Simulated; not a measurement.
# Si2HoCr2, PBE: a self-consistent calculation at fixed positions

Program: an electronic-structure code (development build), plane waves with its own PAW datasets. The cell is strained, with displaced atoms. It was generated, and needn't be a real material.

## Input

Lengths are in Å, energies in eV and positions fractional. Keys for the starting density, mixing and convergence are left out.

```yaml
crystal:
  lattice:
    - [0.021008, 3.942424, -0.109369]
    - [3.895123, 0.021008, -0.043529]
    - [2.017355, 2.130686, -5.465591]
  atoms:
    - { symbol: Si, position: [0.3693, 0.370697, 0.230787] }
    - { symbol: Si, position: [0.626167, 0.620612, 0.779889] }
    - { symbol: Ho, position: [0.971296, 0.981568, 0.980496] }
    - { symbol: Cr, position: [0.781919, 0.24678, 0.520563] }
    - { symbol: Cr, position: [0.227063, 0.740795, 0.536165] }
kpoints:
  mp_grid: { grid: [5, 5, 4], shift: [0.0, 0.5, 0.0] }
magnetization:
  spin_polarized: true
scf:
  occupations: { method: fermi_dirac }
hamiltonian:
  pseudopotentials: { kind: paw }
  xc: pbe
basis:
  ecutwfc: 420
```

## Result

- Free energy: -19347.7471 eV per cell, -3869.5494 eV per atom (its zero depends on the PAW datasets)
- Energy extrapolated to zero smearing: -19347.6639 eV per cell
- Valence electrons: 57
- k-points at the start of the run: 51
- Spin: collinear
- Total spin moment of the cell: about 3.7 μB

Electrons near each atom are the smooth valence density's integral over a sphere (radii in Å: Si 1.40, Ho 1.40, Cr 1.40). The spheres may overlap, only waves up to 11 Å⁻¹ are summed, and the values aren't ionic charges. The spin moments are the program's own, from other spheres that don't overlap.

| Atom | Electrons | Spin moment, μB |
|---|---|---|
| Si 1 | 3.64 | 0.00 |
| Si 2 | 3.94 | 0.00 |
| Ho 3 | 18.94 | 3.69 |
| Cr 4 | 13.60 | 1.77 |
| Cr 5 | 13.59 | -1.75 |

Long-wave Fourier components of the smooth valence density, as its integral over the cell times exp(-iG·r), in electrons:

| h k l | d, Å | Re | Im |
|---|---|---|---|
| 0 0 1 | 5.382 | -5.46 | 6.50 |
| 1 0 1 | 3.766 | 9.13 | 5.24 |
| 0 1 1 | 3.688 | 11.4 | 3.74 |
| 0 1 0 | 3.637 | 12.3 | 1.70 |
| 1 0 0 | 3.634 | 16.2 | 2.62 |
| 1 1 1 | 2.783 | -4.00 | 8.15 |
| 1 -1 0 | 2.755 | -3.10 | 1.97 |
| 1 0 2 | 2.728 | 13.4 | 4.65 |
| 0 0 2 | 2.691 | 26.7 | -2.92 |
| 0 1 2 | 2.668 | 13.6 | 3.90 |
| 0 1 -1 | 2.611 | 14.1 | 0.24 |
| 1 0 -1 | 2.582 | 9.10 | 0.21 |
| 1 1 2 | 2.529 | 25.9 | 0.46 |
| 1 -1 1 | 2.476 | 27.2 | -1.78 |

This state isn't known to be the ground state. An open f shell has many self-consistent states, and a run often ends in a higher one.
